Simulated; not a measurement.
# Be4K4F15Pb2, a composed functional: a self-consistent calculation at fixed positions

Program: an electronic-structure code (development build), plane waves with its own PAW datasets. The cell is a crystal's, with a point defect. It was generated, and needn't be a real material.

## Input

Lengths are in Å, energies in eV and positions fractional. Keys for the starting density, mixing and convergence are left out.

```yaml
crystal:
  lattice:
    - [5.324133, 2.87088, -6.785542]
    - [-2.858689, 4.736034, 0.041093]
    - [2.718654, 1.557265, 6.886867]
  atoms:
    - { symbol: Be, position: [0.106488, 0.519569, 0.319049] }
    - { symbol: Be, position: [0.602529, 0.966739, 0.806569] }
    - { symbol: Be, position: [0.38797, 0.017721, 0.185633] }
    - { symbol: Be, position: [0.911716, 0.47515, 0.70406] }
    - { symbol: K, position: [0.299229, 0.477003, 0.910726] }
    - { symbol: K, position: [0.787377, 0.031189, 0.402001] }
    - { symbol: K, position: [0.183688, 0.992128, 0.577276] }
    - { symbol: K, position: [0.709495, 0.481436, 0.068315] }
    - { symbol: F, position: [0.171355, 0.510117, 0.184295] }
    - { symbol: F, position: [0.683771, 0.087943, 0.659658] }
    - { symbol: F, position: [0.335547, 0.023591, 0.372336] }
    - { symbol: F, position: [0.84595, 0.538768, 0.850297] }
    - { symbol: Pb, position: [0.985972, 0.989743, 0.986348] }
    - { symbol: Pb, position: [0.504487, 0.453095, 0.500192] }
    - { symbol: F, position: [0.489527, 0.243118, 0.80257] }
    - { symbol: F, position: [0.986319, 0.696083, 0.287633] }
    - { symbol: F, position: [0.483655, 0.726209, 0.773646] }
    - { symbol: F, position: [0.999451, 0.274404, 0.281184] }
    - { symbol: F, position: [0.26012, 0.485017, 0.518393] }
    - { symbol: F, position: [0.742522, 0.981199, 0.044617] }
    - { symbol: F, position: [0.999507, 0.269906, 0.721498] }
    - { symbol: F, position: [0.524598, 0.776399, 0.206327] }
    - { symbol: F, position: [0.282692, 0.95977, 0.980466] }
    - { symbol: F, position: [0.999413, 0.723446, 0.672899] }
    - { symbol: F, position: [0.518119, 0.23464, 0.216274] }
kpoints:
  mp_grid: { grid: [2, 3, 3], shift: [0.5, 0.0, 0.5] }
magnetization:
  spin_polarized: false
scf:
  occupations: { method: fermi_dirac, width: 0.0364 }
  lower_state_search: "off"
hamiltonian:
  pseudopotentials: { kind: paw }
  xc: { exchange: rpbe, correlation: pbe }
total_charge: -1
basis:
  ecutwfc: 420
```

## Result

- Free energy: -42559.2114 eV per cell, -1702.3685 eV per atom (its zero depends on the PAW datasets)
- Energy extrapolated to zero smearing: -42559.2018 eV per cell
- Valence electrons: 178
- k-points at the start of the run: 9
- Spin: not polarised

Electrons near each atom are the smooth valence density's integral over a sphere (radii in Å: Be 1.31, K 1.40, F 0.96, Pb 1.40). The spheres may overlap, only waves up to 11 Å⁻¹ are summed, and the values aren't ionic charges.

| Atom | Electrons |
|---|---|
| Be 1 | 7.27 |
| Be 2 | 3.23 |
| Be 3 | 4.63 |
| Be 4 | 5.67 |
| K 5 | 7.88 |
| K 6 | 7.91 |
| K 7 | 7.89 |
| K 8 | 7.91 |
| F 9 | 6.85 |
| F 10 | 6.73 |
| F 11 | 6.74 |
| F 12 | 6.78 |
| Pb 13 | 11.84 |
| Pb 14 | 11.87 |
| F 15 | 6.73 |
| F 16 | 6.83 |
| F 17 | 6.75 |
| F 18 | 6.78 |
| F 19 | 6.80 |
| F 20 | 6.74 |
| F 21 | 6.84 |
| F 22 | 6.72 |
| F 23 | 6.80 |
| F 24 | 6.76 |
| F 25 | 6.78 |

Long-wave Fourier components of the smooth valence density, as its integral over the cell times exp(-iG·r), in electrons:

| h k l | d, Å | Re | Im |
|---|---|---|---|
| 1 0 0 | 8.308 | -0.39 | -3.44 |
| 0 0 1 | 6.920 | 4.34 | 0.28 |
| 1 0 -1 | 6.851 | 7.85 | 8.97 |
| 0 1 0 | 5.527 | 1.57 | -6.39 |
| 1 -1 0 | 4.695 | 3.38 | 1.24 |
| 1 1 0 | 4.514 | 7.90 | 13.7 |
| 1 0 1 | 4.497 | 3.58 | 9.43 |
| 2 0 -1 | 4.441 | 0.29 | 3.26 |
| 0 1 -1 | 4.361 | 4.57 | 8.88 |
| 1 -1 -1 | 4.335 | -3.13 | -4.91 |
| 0 1 1 | 4.278 | 5.56 | 3.96 |
| 1 1 -1 | 4.269 | -5.32 | -15.8 |
| 2 0 0 | 4.154 | 17.6 | 4.01 |
| 1 0 -2 | 3.783 | -8.11 | -5.12 |

This state isn't known to be the ground state.
